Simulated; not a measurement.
# NaLi5Sn4, PBE: a self-consistent calculation at fixed positions

Program: an electronic-structure code (development build), plane waves with its own PAW datasets. The cell is strained, with displaced atoms. It was generated, and needn't be a real material.

## Input

Lengths are in Å, energies in eV and positions fractional. Keys for the starting density, mixing and convergence are left out.

```yaml
crystal:
  lattice:
    - [4.677744, 0.003094, 0.000404]
    - [-2.336193, 4.058995, 0.00198]
    - [-2.337073, 1.357622, 10.638962]
  atoms:
    - { symbol: Na, position: [0.500156, 0.520513, 0.495942] }
    - { symbol: Li, position: [0.585296, 0.398476, 0.770027] }
    - { symbol: Li, position: [0.937561, 0.075574, 0.814972] }
    - { symbol: Sn, position: [0.76754, 0.230079, 0.303142] }
    - { symbol: Sn, position: [0.671802, 0.321149, 0.026114] }
    - { symbol: Li, position: [0.84893, 0.137171, 0.566306] }
    - { symbol: Sn, position: [0.212181, 0.78141, 0.665422] }
    - { symbol: Li, position: [0.039957, 0.940928, 0.177883] }
    - { symbol: Sn, position: [0.328104, 0.694129, 0.94266] }
    - { symbol: Li, position: [0.137557, 0.859344, 0.412687] }
kpoints:
  mp_grid: { grid: [5, 5, 2], shift: [0.5, 0.5, 0.5] }
magnetization:
  spin_polarized: false
scf:
  occupations: { method: fermi_dirac }
  lower_state_search: "off"
hamiltonian:
  pseudopotentials: { kind: paw }
  xc: pbe
basis:
  ecutwfc: 420
```

## Result

- Free energy: -26608.4424 eV per cell, -2660.8442 eV per atom (its zero depends on the PAW datasets)
- Energy extrapolated to zero smearing: -26608.3890 eV per cell
- Valence electrons: 80
- k-points at the start of the run: 25
- Spin: not polarised

Electrons near each atom are the smooth valence density's integral over a sphere (radii in Å: Na 1.40, Li 1.40, Sn 1.40). The spheres may overlap, only waves up to 11 Å⁻¹ are summed, and the values aren't ionic charges.

| Atom | Electrons |
|---|---|
| Na 1 | 8.37 |
| Li 2 | 2.75 |
| Li 3 | 2.64 |
| Sn 4 | 12.24 |
| Sn 5 | 12.35 |
| Li 6 | 2.76 |
| Sn 7 | 12.35 |
| Li 8 | 2.56 |
| Sn 9 | 12.33 |
| Li 10 | 2.78 |

Long-wave Fourier components of the smooth valence density, as its integral over the cell times exp(-iG·r), in electrons:

| h k l | d, Å | Re | Im |
|---|---|---|---|
| 0 0 1 | 10.638 | 3.41 | 3.70 |
| 0 0 2 | 5.319 | 9.82 | 2.15 |
| 0 1 0 | 4.027 | -6.93 | -0.21 |
| 1 0 0 | 4.024 | -8.51 | 1.68 |
| 1 -1 -1 | 4.019 | -8.74 | -1.07 |
| 0 1 1 | 3.936 | -20.7 | -4.59 |
| 1 0 -1 | 3.930 | -22.5 | 3.92 |
| 1 -1 0 | 3.926 | -20.9 | -3.16 |
| 0 1 -1 | 3.617 | 14.7 | -1.21 |
| 1 0 1 | 3.616 | 13.6 | 0.35 |
| 1 -1 -2 | 3.613 | 15.5 | 1.35 |
| 0 0 3 | 3.546 | 17.9 | 6.37 |
| 0 1 2 | 3.428 | -9.95 | 0.88 |
| 1 0 -2 | 3.422 | -11.3 | 1.35 |

This state isn't known to be the ground state.
